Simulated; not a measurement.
# O6WSr2NiRu4F12, r2SCAN: a self-consistent calculation at fixed positions

Program: an electronic-structure code (development build), plane waves with its own PAW datasets. The cell is a stack of two films. It was generated, and needn't be a real material.

## Input

Lengths are in Å, energies in eV and positions fractional. Keys for the starting density, mixing and convergence are left out.

```yaml
crystal:
  lattice:
    - [5.691775, 0.064352, -0.142854]
    - [0.06177, 5.493298, 0.072944]
    - [-0.311403, 0.165656, 11.871613]
  atoms:
    - { symbol: O, position: [0.827054, 0.559864, 0.092249] }
    - { symbol: O, position: [0.823412, 0.060185, 0.088248] }
    - { symbol: O, position: [0.32811, 0.058099, 0.088686] }
    - { symbol: O, position: [0.313461, 0.556511, 0.086191] }
    - { symbol: O, position: [0.568867, 0.807969, 0.265116] }
    - { symbol: O, position: [0.075431, 0.307942, 0.265641] }
    - { symbol: W, position: [0.575246, 0.81698, 0.088718], spin: 1.0 }
    - { symbol: Sr, position: [0.072929, 0.813502, 0.268787] }
    - { symbol: Sr, position: [0.565666, 0.314742, 0.268842] }
    - { symbol: Ni, position: [0.066214, 0.305882, 0.088351], spin: -2.0 }
    - { symbol: Ru, position: [0.086292, 0.413952, 0.489381], spin: 2.0 }
    - { symbol: Ru, position: [0.511236, 0.917185, 0.771168], spin: -2.0 }
    - { symbol: Ru, position: [0.596386, 0.922153, 0.483767], spin: 2.0 }
    - { symbol: Ru, position: [0.009801, 0.41628, 0.768934], spin: -2.0 }
    - { symbol: F, position: [0.904112, 0.739888, 0.525644] }
    - { symbol: F, position: [0.331464, 0.240741, 0.808126] }
    - { symbol: F, position: [0.052487, 0.266957, 0.629234] }
    - { symbol: F, position: [0.473034, 0.770489, 0.909122] }
    - { symbol: F, position: [0.769178, 0.239779, 0.446022] }
    - { symbol: F, position: [0.203113, 0.74309, 0.725839] }
    - { symbol: F, position: [0.280192, 0.091855, 0.441472] }
    - { symbol: F, position: [0.693155, 0.589988, 0.725975] }
    - { symbol: F, position: [0.552365, 0.072854, 0.62655] }
    - { symbol: F, position: [0.970267, 0.56905, 0.908891] }
    - { symbol: F, position: [0.396604, 0.597758, 0.527022] }
    - { symbol: F, position: [0.832299, 0.092202, 0.809336] }
kpoints:
  mp_grid: { grid: [3, 4, 2], shift: [0.5, 0.5, 0.0] }
magnetization:
  spin_polarized: true
scf:
  occupations: { method: fermi_dirac }
hamiltonian:
  pseudopotentials: { kind: paw }
  xc: r2scan
basis:
  ecutwfc: 500
```

## Result

- Free energy: -60040.3820 eV per cell, -2309.2455 eV per atom (its zero depends on the PAW datasets)
- Energy extrapolated to zero smearing: -60040.2332 eV per cell
- Valence electrons: 236
- k-points at the start of the run: 12
- Spin: collinear

Electrons near each atom are the smooth valence density's integral over a sphere (radii in Å: O 0.95, W 1.40, Sr 1.40, Ni 1.38, Ru 1.40, F 0.96). The spheres may overlap, only waves up to 11 Å⁻¹ are summed, and the values aren't ionic charges. The spin moments are the program's own, from other spheres that don't overlap.

| Atom | Electrons | Spin moment, μB |
|---|---|---|
| O 1 | 5.66 | -0.02 |
| O 2 | 5.66 | -0.02 |
| O 3 | 5.69 | -0.01 |
| O 4 | 5.60 | -0.02 |
| O 5 | 5.62 | 0.01 |
| O 6 | 5.53 | 0.02 |
| W 7 | 12.56 | -0.01 |
| Sr 8 | 7.94 | 0.00 |
| Sr 9 | 7.99 | 0.00 |
| Ni 10 | 17.67 | -1.38 |
| Ru 11 | 15.06 | 0.35 |
| Ru 12 | 15.24 | -0.63 |
| Ru 13 | 15.06 | 0.18 |
| Ru 14 | 15.15 | -0.75 |
| F 15 | 6.71 | 0.03 |
| F 16 | 6.70 | -0.01 |
| F 17 | 6.84 | -0.04 |
| F 18 | 6.79 | -0.06 |
| F 19 | 6.75 | 0.01 |
| F 20 | 6.68 | -0.01 |
| F 21 | 6.73 | 0.01 |
| F 22 | 6.69 | -0.01 |
| F 23 | 6.79 | -0.05 |
| F 24 | 6.69 | -0.12 |
| F 25 | 6.68 | 0.03 |
| F 26 | 6.68 | -0.01 |

Long-wave Fourier components of the smooth valence density, as its integral over the cell times exp(-iG·r), in electrons:

| h k l | d, Å | Re | Im |
|---|---|---|---|
| 0 0 1 | 11.857 | -5.35 | 10.2 |
| 0 0 2 | 5.928 | 1.71 | -20.0 |
| 1 0 0 | 5.685 | 4.84 | -1.59 |
| 0 1 0 | 5.491 | -0.64 | -5.91 |
| 1 0 -1 | 5.233 | 5.38 | 0.46 |
| 0 1 1 | 5.037 | -12.3 | 2.26 |
| 1 0 1 | 5.026 | 3.36 | -4.41 |
| 0 1 -1 | 4.930 | 0.64 | 6.39 |
| 1 0 -2 | 4.214 | 5.31 | 6.21 |
| 0 1 2 | 4.086 | -5.71 | 4.87 |
| 1 0 2 | 4.001 | 0.87 | -6.17 |
| 1 1 0 | 3.997 | -63.8 | -27.6 |
| 0 1 -2 | 3.973 | 1.42 | -3.21 |
| 0 0 3 | 3.952 | -43.1 | -50.9 |

This state isn't known to be the ground state.
